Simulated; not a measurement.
# Ir9Zr3, PBE: a self-consistent calculation at fixed positions

Program: an electronic-structure code (development build), plane waves with its own PAW datasets. The cell is a slab in vacuum. It was generated, and needn't be a real material.

## Input

Lengths are in Å, energies in eV and positions fractional. Keys for the starting density, mixing and convergence are left out.

```yaml
crystal:
  lattice:
    - [5.575606, 0.0, 0.0]
    - [0.177722, 4.027636, 0.0]
    - [0.0, 0.0, 19.619112]
  atoms:
    - { symbol: Ir, position: [0.648263, 0.510023, 0.111641] }
    - { symbol: Ir, position: [0.152579, 0.497374, 0.253288] }
    - { symbol: Ir, position: [0.668719, 0.494739, 0.397893] }
    - { symbol: Ir, position: [0.362158, 0.015659, 0.039064] }
    - { symbol: Ir, position: [0.877894, 0.002023, 0.177923] }
    - { symbol: Ir, position: [0.408699, 0.010159, 0.321665] }
    - { symbol: Ir, position: [0.11413, 0.487067, 0.105868] }
    - { symbol: Ir, position: [0.637617, 0.507349, 0.247192] }
    - { symbol: Ir, position: [0.162966, 0.500386, 0.393496] }
    - { symbol: Zr, position: [0.876472, 0.002036, 0.033137] }
    - { symbol: Zr, position: [0.392308, 0.98065, 0.180333] }
    - { symbol: Zr, position: [0.892071, 0.96237, 0.32404] }
kpoints:
  mp_grid: { grid: [3, 5, 1], shift: [0.0, 0.0, 0.0] }
magnetization:
  spin_polarized: false
scf:
  occupations: { method: fermi_dirac }
  lower_state_search: "off"
hamiltonian:
  pseudopotentials: { kind: paw }
  xc: pbe
basis:
  ecutwfc: 420
```

## Result

- Free energy: -119969.3360 eV per cell, -9997.4447 eV per atom (its zero depends on the PAW datasets)
- Energy extrapolated to zero smearing: -119969.1549 eV per cell
- Valence electrons: 189
- k-points at the start of the run: 8
- Spin: not polarised

Electrons near each atom are the smooth valence density's integral over a sphere (radii in Å: Ir 1.40, Zr 1.40). The spheres may overlap, only waves up to 11 Å⁻¹ are summed, and the values aren't ionic charges.

| Atom | Electrons |
|---|---|
| Ir 1 | 16.11 |
| Ir 2 | 16.05 |
| Ir 3 | 15.75 |
| Ir 4 | 15.84 |
| Ir 5 | 16.11 |
| Ir 6 | 15.98 |
| Ir 7 | 16.04 |
| Ir 8 | 16.13 |
| Ir 9 | 15.78 |
| Zr 10 | 10.05 |
| Zr 11 | 10.38 |
| Zr 12 | 10.26 |

Long-wave Fourier components of the smooth valence density, as its integral over the cell times exp(-iG·r), in electrons:

| h k l | d, Å | Re | Im |
|---|---|---|---|
| 0 0 1 | 19.619 | 26.8 | -133 |
| 0 0 2 | 9.810 | -26.7 | -12.1 |
| 0 0 3 | 6.540 | 17.3 | -29.7 |
| 1 0 0 | 5.570 | -2.81 | -0.78 |
| 1 0 1 | 5.358 | 3.42 | 1.59 |
| 1 0 -1 | 5.358 | 0.80 | -2.33 |
| 0 0 4 | 4.905 | -18.6 | -15.5 |
| 1 0 2 | 4.844 | 6.15 | -8.70 |
| 1 0 -2 | 4.844 | -4.01 | 1.66 |
| 1 0 3 | 4.240 | -7.79 | -14.2 |
| 1 0 -3 | 4.240 | -6.70 | -9.76 |
| 0 1 0 | 4.028 | -14.2 | 0.34 |
| 0 1 1 | 3.945 | 21.0 | 13.3 |
| 0 1 -1 | 3.945 | 18.2 | -16.0 |

This state isn't known to be the ground state.
